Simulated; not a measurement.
# Ag2Se4Al2, r2SCAN: a self-consistent calculation at fixed positions

Program: an electronic-structure code (development build), plane waves with its own PAW datasets. The cell is a known structure type with other elements put in, at an estimated volume. It was generated, and needn't be a real material.

## Input

Lengths are in Å, energies in eV and positions fractional. Keys for the starting density, mixing and convergence are left out.

```yaml
crystal:
  lattice:
    - [0.0, 0.0, 6.152224]
    - [3.954445, -3.954445, 3.076112]
    - [3.954445, 3.954445, -3.076112]
  atoms:
    - { symbol: Ag, position: [0.25, 0.0, 0.0] }
    - { symbol: Ag, position: [0.75, 0.0, 0.0] }
    - { symbol: Se, position: [0.6667, 0.5, 0.8334] }
    - { symbol: Se, position: [0.1667, 0.1666, 0.5] }
    - { symbol: Se, position: [0.3333, 0.5, 0.1666] }
    - { symbol: Se, position: [0.8333, 0.8334, 0.5] }
    - { symbol: Al, position: [0.75, 0.5, 0.5] }
    - { symbol: Al, position: [0.25, 0.5, 0.5] }
kpoints:
  mp_grid: { grid: [4, 3, 3], shift: [0.5, 0.0, 0.0] }
magnetization:
  spin_polarized: false
scf:
  occupations: { method: fermi_dirac }
  lower_state_search: "off"
hamiltonian:
  pseudopotentials: { kind: paw }
  xc: r2scan
basis:
  ecutwfc: 500
```

## Result

- Free energy: -38205.7007 eV per cell, -4775.7126 eV per atom (its zero depends on the PAW datasets)
- Energy extrapolated to zero smearing: -38205.6997 eV per cell
- Valence electrons: 108
- k-points at the start of the run: 12
- Spin: not polarised

Electrons near each atom are the smooth valence density's integral over a sphere (radii in Å: Ag 1.40, Se 1.40, Al 1.40). The spheres may overlap, only waves up to 11 Å⁻¹ are summed, and the values aren't ionic charges.

| Atom | Electrons |
|---|---|
| Ag 1 | 17.74 |
| Ag 2 | 17.74 |
| Se 3 | 15.11 |
| Se 4 | 15.11 |
| Se 5 | 15.11 |
| Se 6 | 15.11 |
| Al 7 | 2.22 |
| Al 8 | 2.22 |

Long-wave Fourier components of the smooth valence density, as the integral over the cell of the density times exp(-iG·r), in electrons:

| h k l | d, Å | Re | Im |
|---|---|---|---|
| 0 0 1 | 5.592 | 15.6 | 0.00 |
| 0 1 0 | 5.592 | 15.6 | 0.00 |
| 0 1 1 | 3.954 | 6.39 | 0.00 |
| 0 1 -1 | 3.954 | 6.39 | 0.00 |
| 2 1 -1 | 3.076 | 17.8 | 0.00 |
| 1 0 1 | 3.066 | -33.3 | 0.00 |
| 1 0 -2 | 3.066 | 33.3 | 0.00 |
| 1 1 -2 | 3.066 | -33.3 | 0.00 |
| 1 1 1 | 3.066 | 33.3 | 0.00 |
| 1 2 0 | 3.066 | -33.3 | 0.00 |
| 1 2 -1 | 3.066 | 33.3 | 0.00 |
| 1 -1 0 | 3.066 | 33.3 | 0.00 |
| 1 -1 -1 | 3.066 | -33.3 | 0.00 |
| 0 0 2 | 2.796 | 34.8 | 0.00 |

This state isn't known to be the ground state.
